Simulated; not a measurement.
# Pt2H, PBE: a self-consistent calculation at fixed positions

Program: an electronic-structure code (development build), plane waves with its own PAW datasets. The cell is a known structure type with other elements put in, then strained and with its atoms displaced. It was generated, and needn't be a real material.

## Input

Lengths are in Å, energies in eV and positions fractional. Keys for the starting density, mixing and convergence are left out.

```yaml
crystal:
  lattice:
    - [2.87374, -0.00203, 0.008344]
    - [-1.438628, 2.478398, -0.000553]
    - [0.013582, 0.006802, 4.719868]
  atoms:
    - { symbol: Pt, position: [0.676543, 0.320826, 0.783415] }
    - { symbol: Pt, position: [0.330011, 0.701236, 0.26881] }
    - { symbol: H, position: [0.029161, 0.995475, 0.023693] }
kpoints:
  mp_grid: { grid: [7, 7, 4], shift: [0.0, 0.0, 0.5] }
magnetization:
  spin_polarized: false
scf:
  occupations: { method: fermi_dirac }
  lower_state_search: "off"
hamiltonian:
  pseudopotentials: { kind: paw }
  xc: pbe
basis:
  ecutwfc: 420
```

## Result

- Free energy: -25061.2433 eV per cell, -8353.7478 eV per atom (its zero depends on the PAW datasets)
- Energy extrapolated to zero smearing: -25061.2023 eV per cell
- Valence electrons: 37
- k-points at the start of the run: 98
- Spin: not polarised

Electrons near each atom are the smooth valence density's integral over a sphere (radii in Å: Pt 1.40, H 0.66). The spheres may overlap, only waves up to 11 Å⁻¹ are summed, and the values aren't ionic charges.

| Atom | Electrons |
|---|---|
| Pt 1 | 17.05 |
| Pt 2 | 17.05 |
| H 3 | 0.65 |

Long-wave Fourier components of the smooth valence density, as its integral over the cell times exp(-iG·r), in electrons:

| h k l | d, Å | Re | Im |
|---|---|---|---|
| 0 0 1 | 4.720 | 2.07 | -0.33 |
| 1 -1 0 | 2.487 | -11.1 | -0.68 |
| 1 0 0 | 2.484 | -7.70 | 0.07 |
| 0 1 0 | 2.477 | -5.93 | 0.46 |
| 0 0 2 | 2.360 | -15.1 | 5.15 |
| 1 0 1 | 2.204 | -13.0 | 2.35 |
| 1 -1 1 | 2.204 | 11.1 | -1.39 |
| 1 -1 -1 | 2.197 | -11.0 | -2.51 |
| 0 1 1 | 2.196 | 13.6 | -3.19 |
| 1 0 -1 | 2.192 | 13.1 | 1.82 |
| 0 1 -1 | 2.191 | -13.6 | -1.25 |
| 1 0 2 | 1.716 | 3.58 | -1.34 |
| 1 -1 2 | 1.715 | 6.77 | -2.02 |
| 0 1 2 | 1.711 | 4.20 | -1.72 |

This state isn't known to be the ground state.
